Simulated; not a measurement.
# Be4Li4P4, a composed functional: a self-consistent calculation at fixed positions

Program: an electronic-structure code (development build), plane waves with its own PAW datasets. The cell is a known structure type with other elements put in, at an estimated volume, with no exact symmetry. It was generated, and needn't be a real material.

## Input

Lengths are in Å, energies in eV and positions fractional. Keys for the starting density, mixing and convergence are left out.

```yaml
crystal:
  lattice:
    - [3.6543681, -0.02529991, -6.08930912]
    - [-0.02350629, 3.64228447, 0.00107495]
    - [3.67477706, -0.02171369, 6.10154761]
  atoms:
    - { symbol: Be, position: [0.976165, 0.035314, 0.948686] }
    - { symbol: Be, position: [0.542148, 0.013848, 0.528434] }
    - { symbol: Be, position: [0.256299, 0.446313, 0.206349] }
    - { symbol: Be, position: [0.774155, 0.605692, 0.748442] }
    - { symbol: Li, position: [0.425924, 0.059104, 0.076037] }
    - { symbol: Li, position: [0.898369, 0.082478, 0.568105] }
    - { symbol: Li, position: [0.398438, 0.470715, 0.725416] }
    - { symbol: Li, position: [0.834974, 0.569506, 0.145216] }
    - { symbol: P, position: [0.175587, 0.960319, 0.391664] }
    - { symbol: P, position: [0.611395, 0.925414, 0.858063] }
    - { symbol: P, position: [0.121948, 0.529214, 0.9021] }
    - { symbol: P, position: [0.616442, 0.518082, 0.400071] }
kpoints:
  mp_grid: { grid: [3, 5, 3], shift: [0.0, 0.0, 0.5] }
magnetization:
  spin_polarized: false
scf:
  occupations: { method: fermi_dirac }
  lower_state_search: "off"
hamiltonian:
  pseudopotentials: { kind: paw }
  xc: { exchange: { b88: 0.89, slater: 0.11 }, correlation: lyp }
basis:
  ecutwfc: 420
```

## Result

- Free energy: -4207.7397 eV per cell, -350.6450 eV per atom (its zero depends on the PAW datasets)
- Energy extrapolated to zero smearing: -4207.7141 eV per cell
- Valence electrons: 40
- k-points at the start of the run: 23
- Spin: not polarised

Electrons near each atom are the smooth valence density's integral over a sphere (radii in Å: Be 1.31, Li 1.40, P 1.39). The spheres may overlap, only waves up to 11 Å⁻¹ are summed, and the values aren't ionic charges.

| Atom | Electrons |
|---|---|
| Be 1 | 2.07 |
| Be 2 | 2.25 |
| Be 3 | 2.22 |
| Be 4 | 2.37 |
| Li 5 | 2.78 |
| Li 6 | 2.85 |
| Li 7 | 3.08 |
| Li 8 | 2.77 |
| P 9 | 4.44 |
| P 10 | 4.85 |
| P 11 | 4.90 |
| P 12 | 4.78 |

Long-wave Fourier components of the smooth valence density, as the integral over the cell of the density times exp(-iG·r), in electrons:

| h k l | d, Å | Re | Im |
|---|---|---|---|
| 0 0 1 | 6.290 | 0.77 | 1.70 |
| 1 0 0 | 6.272 | -2.11 | 0.54 |
| 1 0 -1 | 6.095 | 3.49 | -0.54 |
| 1 0 1 | 3.664 | -0.50 | -1.83 |
| 0 1 0 | 3.642 | -0.34 | 1.36 |
| 1 0 -2 | 3.559 | 0.13 | 0.69 |
| 2 0 -1 | 3.549 | 1.04 | -1.58 |
| 0 1 -1 | 3.167 | -1.29 | 1.01 |
| 1 -1 0 | 3.165 | 1.21 | -0.41 |
| 0 0 2 | 3.145 | 1.29 | 2.38 |
| 0 1 1 | 3.137 | -1.32 | 1.05 |
| 2 0 0 | 3.136 | 0.65 | -0.91 |
| 1 1 0 | 3.134 | -1.47 | -0.20 |
| 1 -1 -1 | 3.127 | 2.30 | 0.72 |

This state isn't known to be the ground state.
